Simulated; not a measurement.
# O8Mo2K4, r2SCAN: a self-consistent calculation at fixed positions

Program: an electronic-structure code (development build), plane waves with its own PAW datasets. The cell is a known structure type with other elements put in, at an estimated volume. It was generated, and needn't be a real material.

## Input

Lengths are in Å, energies in eV and positions fractional. Keys for the starting density, mixing and convergence are left out.

```yaml
crystal:
  lattice:
    - [0.0, 6.13911002, 0.0]
    - [6.22961254, -3.06955501, 0.0]
    - [3.32783032, 0.0, -6.83517764]
  atoms:
    - { symbol: O, position: [0.336, 0.672, 0.623] }
    - { symbol: O, position: [0.664, 0.328, 0.377] }
    - { symbol: Mo, position: [0.1755, 0.351, 0.7725] }
    - { symbol: Mo, position: [0.8245, 0.649, 0.2275] }
    - { symbol: O, position: [0.084, 0.168, 0.649] }
    - { symbol: O, position: [0.916, 0.832, 0.351] }
    - { symbol: O, position: [0.38, 0.282, 0.926] }
    - { symbol: O, position: [0.098, 0.718, 0.074] }
    - { symbol: O, position: [0.62, 0.718, 0.074] }
    - { symbol: O, position: [0.902, 0.282, 0.926] }
    - { symbol: K, position: [0.846, 0.692, 0.741] }
    - { symbol: K, position: [0.154, 0.308, 0.259] }
    - { symbol: K, position: [0.51, 0.02, 0.765] }
    - { symbol: K, position: [0.49, 0.98, 0.235] }
kpoints:
  mp_grid: { grid: [4, 3, 3], shift: [0.0, 0.0, 0.5] }
magnetization:
  spin_polarized: false
scf:
  occupations: { method: fermi_dirac, width: 0.13 }
  lower_state_search: "off"
hamiltonian:
  pseudopotentials: { kind: paw }
  xc: r2scan
basis:
  ecutwfc: 500
```

## Result

- Free energy: -20664.6536 eV per cell, -1476.0467 eV per atom (its zero depends on the PAW datasets)
- Energy extrapolated to zero smearing: -20664.6536 eV per cell
- Valence electrons: 112
- k-points at the start of the run: 19
- Spin: not polarised

Electrons near each atom are the smooth valence density's integral over a sphere (radii in Å: O 0.95, Mo 1.40, K 1.40). The spheres may overlap, only waves up to 11 Å⁻¹ are summed, and the values aren't ionic charges.

| Atom | Electrons |
|---|---|
| O 1 | 5.69 |
| O 2 | 5.69 |
| Mo 3 | 14.12 |
| Mo 4 | 14.12 |
| O 5 | 5.74 |
| O 6 | 5.74 |
| O 7 | 5.70 |
| O 8 | 5.70 |
| O 9 | 5.70 |
| O 10 | 5.70 |
| K 11 | 7.84 |
| K 12 | 7.84 |
| K 13 | 7.84 |
| K 14 | 7.84 |

Long-wave Fourier components of the smooth valence density, as its integral over the cell times exp(-iG·r), in electrons:

| h k l | d, Å | Re | Im |
|---|---|---|---|
| 0 0 1 | 6.835 | 9.60 | 0.00 |
| 0 1 1 | 5.734 | 13.3 | 0.00 |
| 0 1 0 | 5.601 | -8.25 | 0.00 |
| 1 0 0 | 5.384 | 8.63 | 0.00 |
| 1 -1 0 | 5.384 | 8.63 | 0.00 |
| 1 0 1 | 4.742 | 16.7 | 0.00 |
| 1 -1 -1 | 4.742 | 16.7 | 0.00 |
| 1 0 -1 | 3.854 | -17.3 | 0.00 |
| 1 -1 1 | 3.854 | -17.3 | 0.00 |
| 0 1 2 | 3.733 | 20.9 | 0.00 |
| 0 1 -1 | 3.624 | -17.5 | 0.00 |
| 1 1 1 | 3.423 | -9.81 | 0.00 |
| 1 -2 -1 | 3.423 | -9.81 | 0.00 |
| 0 0 2 | 3.418 | -29.3 | 0.00 |

This state isn't known to be the ground state.
